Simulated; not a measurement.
# Si2OTl2Bi2, PBE: a self-consistent calculation at fixed positions

Program: an electronic-structure code (development build), plane waves with its own PAW datasets. The cell is a known structure type with other elements put in, at an estimated volume. It was generated, and needn't be a real material.

## Input

Lengths are in Å, energies in eV and positions fractional. Keys for the starting density, mixing and convergence are left out.

```yaml
crystal:
  lattice:
    - [2.758377, 4.777646, 0.0]
    - [-2.758377, 4.777646, 0.0]
    - [0.0, 0.0, 7.43733]
  atoms:
    - { symbol: Si, position: [0.0, 0.0, 0.28] }
    - { symbol: Si, position: [0.0, 0.0, 0.72] }
    - { symbol: O, position: [0.0, 0.0, 0.5] }
    - { symbol: Tl, position: [0.3333, 0.3334, 0.5] }
    - { symbol: Tl, position: [0.6667, 0.6666, 0.5] }
    - { symbol: Bi, position: [0.3333, 0.3334, 0.0] }
    - { symbol: Bi, position: [0.6667, 0.6666, 0.0] }
kpoints:
  mp_grid: { grid: [4, 4, 3], shift: [0.0, 0.0, 0.5] }
magnetization:
  spin_polarized: false
scf:
  occupations: { method: fermi_dirac }
  lower_state_search: "off"
hamiltonian:
  pseudopotentials: { kind: paw }
  xc: pbe
basis:
  ecutwfc: 420
```

## Result

- Free energy: -49517.3031 eV per cell, -7073.9004 eV per atom (its zero depends on the PAW datasets)
- Energy extrapolated to zero smearing: -49517.2254 eV per cell
- Valence electrons: 70
- k-points at the start of the run: 14
- Spin: not polarised

Electrons near each atom are the smooth valence density's integral over a sphere (radii in Å: Si 1.40, O 0.95, Tl 1.40, Bi 1.40). The spheres may overlap, only waves up to 11 Å⁻¹ are summed, and the values aren't ionic charges.

| Atom | Electrons |
|---|---|
| Si 1 | 3.75 |
| Si 2 | 3.75 |
| O 3 | 5.92 |
| Tl 4 | 11.22 |
| Tl 5 | 11.22 |
| Bi 6 | 12.71 |
| Bi 7 | 12.71 |

Long-wave Fourier components of the smooth valence density, as its integral over the cell times exp(-iG·r), in electrons:

| h k l | d, Å | Re | Im |
|---|---|---|---|
| 0 0 1 | 7.437 | -3.34 | 0.00 |
| 0 1 0 | 4.778 | -11.2 | 0.00 |
| 1 1 0 | 4.778 | -11.2 | 0.00 |
| 1 0 0 | 4.778 | -11.2 | 0.00 |
| 0 1 1 | 4.020 | -6.96 | 0.00 |
| 0 1 -1 | 4.020 | -6.96 | 0.00 |
| 1 1 1 | 4.020 | -6.96 | 0.00 |
| 1 1 -1 | 4.020 | -6.96 | 0.00 |
| 1 0 1 | 4.020 | -6.96 | 0.00 |
| 1 0 -1 | 4.020 | -6.96 | 0.00 |
| 0 0 2 | 3.719 | 37.6 | 0.00 |
| 0 1 2 | 2.934 | -11.7 | 0.00 |
| 0 1 -2 | 2.934 | -11.7 | 0.00 |
| 1 0 2 | 2.934 | -11.7 | 0.00 |

This state isn't known to be the ground state.
